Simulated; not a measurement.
# Eu2Lu2Cu2Te6, r2SCAN: a self-consistent calculation at fixed positions

Program: an electronic-structure code (development build), plane waves with its own PAW datasets. The cell is disordered. It was generated, and needn't be a real material.

## Input

Lengths are in Å, energies in eV and positions fractional. Keys for the starting density, mixing and convergence are left out.

```yaml
crystal:
  lattice:
    - [6.335154, -0.486261, -0.793527]
    - [-1.016987, 7.7372, -0.536903]
    - [-1.312074, -1.604401, 8.39221]
  atoms:
    - { symbol: Eu, position: [0.126105, 0.232899, 0.887498] }
    - { symbol: Eu, position: [0.459466, 0.089682, 0.543092] }
    - { symbol: Lu, position: [0.943394, 0.41596, 0.551598] }
    - { symbol: Lu, position: [0.627225, 0.938973, 0.920017] }
    - { symbol: Cu, position: [0.121154, 0.834695, 0.668081] }
    - { symbol: Cu, position: [0.502322, 0.298724, 0.240616] }
    - { symbol: Te, position: [0.494566, 0.563187, 0.609478] }
    - { symbol: Te, position: [0.108187, 0.640195, 0.307931] }
    - { symbol: Te, position: [0.634804, 0.533235, 0.022565] }
    - { symbol: Te, position: [0.597617, 0.725409, 0.348691] }
    - { symbol: Te, position: [0.032068, 0.695241, 0.9371] }
    - { symbol: Te, position: [0.052969, 0.154111, 0.252186] }
kpoints:
  mp_grid: { grid: [3, 3, 3], shift: [0.5, 0.0, 0.0] }
magnetization:
  spin_polarized: false
scf:
  occupations: { method: fermi_dirac, width: 0.0761 }
  lower_state_search: standard
hamiltonian:
  pseudopotentials: { kind: paw }
  xc: r2scan
basis:
  ecutwfc: 500
```

## Result

- Free energy: -102265.6103 eV per cell, -8522.1342 eV per atom (its zero depends on the PAW datasets)
- Energy extrapolated to zero smearing: -102265.4659 eV per cell
- Valence electrons: 218
- k-points at the start of the run: 14
- Spin: not polarised

Electrons near each atom are the smooth valence density's integral over a sphere (radii in Å: Eu 1.40, Lu 1.40, Cu 1.40, Te 1.40). The spheres may overlap, only waves up to 11 Å⁻¹ are summed, and the values aren't ionic charges.

| Atom | Electrons |
|---|---|
| Eu 1 | 14.64 |
| Eu 2 | 14.62 |
| Lu 3 | 22.67 |
| Lu 4 | 22.58 |
| Cu 5 | 18.19 |
| Cu 6 | 18.15 |
| Te 7 | 14.05 |
| Te 8 | 14.02 |
| Te 9 | 14.05 |
| Te 10 | 14.03 |
| Te 11 | 14.03 |
| Te 12 | 14.10 |

Long-wave Fourier components of the smooth valence density, as its integral over the cell times exp(-iG·r), in electrons:

| h k l | d, Å | Re | Im |
|---|---|---|---|
| 0 0 1 | 7.981 | -9.95 | 2.91 |
| 0 1 0 | 7.328 | -15.9 | 7.99 |
| 0 1 -1 | 6.428 | 35.3 | -10.2 |
| 1 0 0 | 5.958 | -0.06 | -0.20 |
| 1 0 -1 | 5.718 | -8.24 | 0.21 |
| 1 -1 0 | 5.391 | -4.40 | -10.3 |
| 0 1 1 | 4.744 | -0.96 | 19.4 |
| 1 -1 -1 | 4.616 | 27.7 | 26.5 |
| 1 1 -1 | 4.408 | -12.9 | 21.6 |
| 1 -1 1 | 4.333 | 21.6 | -6.65 |
| 1 0 1 | 4.183 | -0.15 | 27.9 |
| 1 1 0 | 4.111 | -15.7 | -5.88 |
| 0 1 -2 | 4.043 | 2.08 | -12.6 |
| 0 0 2 | 3.991 | 10.8 | 7.07 |

This state isn't known to be the ground state.
